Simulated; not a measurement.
# Be5Au, HSE06: a self-consistent calculation at fixed positions

Program: an electronic-structure code (development build), plane waves with its own PAW datasets. The cell is strained, with displaced atoms. It was generated, and needn't be a real material.

## Input

Lengths are in Å, energies in eV and positions fractional. Keys for the starting density, mixing and convergence are left out.

```yaml
crystal:
  lattice:
    - [-0.048236, 3.022639, 3.083631]
    - [3.131576, -0.092518, 3.127912]
    - [3.113984, 3.049329, -0.074926]
  atoms:
    - { symbol: Be, position: [0.650546, 0.601671, 0.621724] }
    - { symbol: Be, position: [0.118616, 0.651007, 0.626115] }
    - { symbol: Be, position: [0.639136, 0.620416, 0.121316] }
    - { symbol: Be, position: [0.616611, 0.131138, 0.594504] }
    - { symbol: Au, position: [0.99421, 0.996335, 0.008185] }
    - { symbol: Be, position: [0.252447, 0.232286, 0.253406] }
kpoints:
  mp_grid: { grid: [3, 3, 3], shift: [0, 0, 0] }
magnetization:
  spin_polarized: false
scf:
  occupations: { method: fermi_dirac }
hamiltonian:
  pseudopotentials: { kind: paw }
  xc: hse06
basis:
  ecutwfc: 420
```

## Result

The hybrid ran on the mesh above. Its free energy and density were then corrected to a 5×5×5 mesh, by adding the change that a PBE run showed between the two meshes.

- Free energy: -13616.8342 eV per cell, -2269.4724 eV per atom (its zero depends on the PAW datasets)
- Valence electrons: 29
- k-points at the start of the run: 14
- Spin: not polarised

Electrons near each atom are the smooth valence density's integral over a sphere (radii in Å: Be 1.31, Au 1.40). The spheres may overlap, only waves up to 11 Å⁻¹ are summed, and the values aren't ionic charges.

| Atom | Electrons |
|---|---|
| Be 1 | 2.23 |
| Be 2 | 2.23 |
| Be 3 | 2.22 |
| Be 4 | 2.21 |
| Au 5 | 18.08 |
| Be 6 | 1.73 |

Long-wave Fourier components of the smooth valence density, as its integral over the cell times exp(-iG·r), in electrons:

| h k l | d, Å | Re | Im |
|---|---|---|---|
| 0 1 0 | 3.667 | 12.3 | 0.76 |
| 0 0 1 | 3.639 | 12.1 | -0.35 |
| 1 0 0 | 3.597 | 12.3 | 1.11 |
| 1 1 1 | 3.523 | 12.0 | -0.36 |
| 0 1 1 | 3.146 | 11.4 | -0.40 |
| 1 1 0 | 3.141 | 11.6 | 0.65 |
| 1 0 1 | 3.080 | 11.5 | -0.14 |
| 0 1 -1 | 2.243 | 8.57 | 0.68 |
| 1 0 -1 | 2.235 | 8.50 | 0.67 |
| 1 -1 0 | 2.225 | 8.47 | -0.05 |
| 1 2 1 | 2.212 | 8.39 | 0.18 |
| 1 1 2 | 2.178 | 8.17 | -0.30 |
| 2 1 1 | 2.158 | 8.05 | 0.39 |
| 1 1 -1 | 1.913 | 6.36 | 0.79 |

This state isn't known to be the ground state.
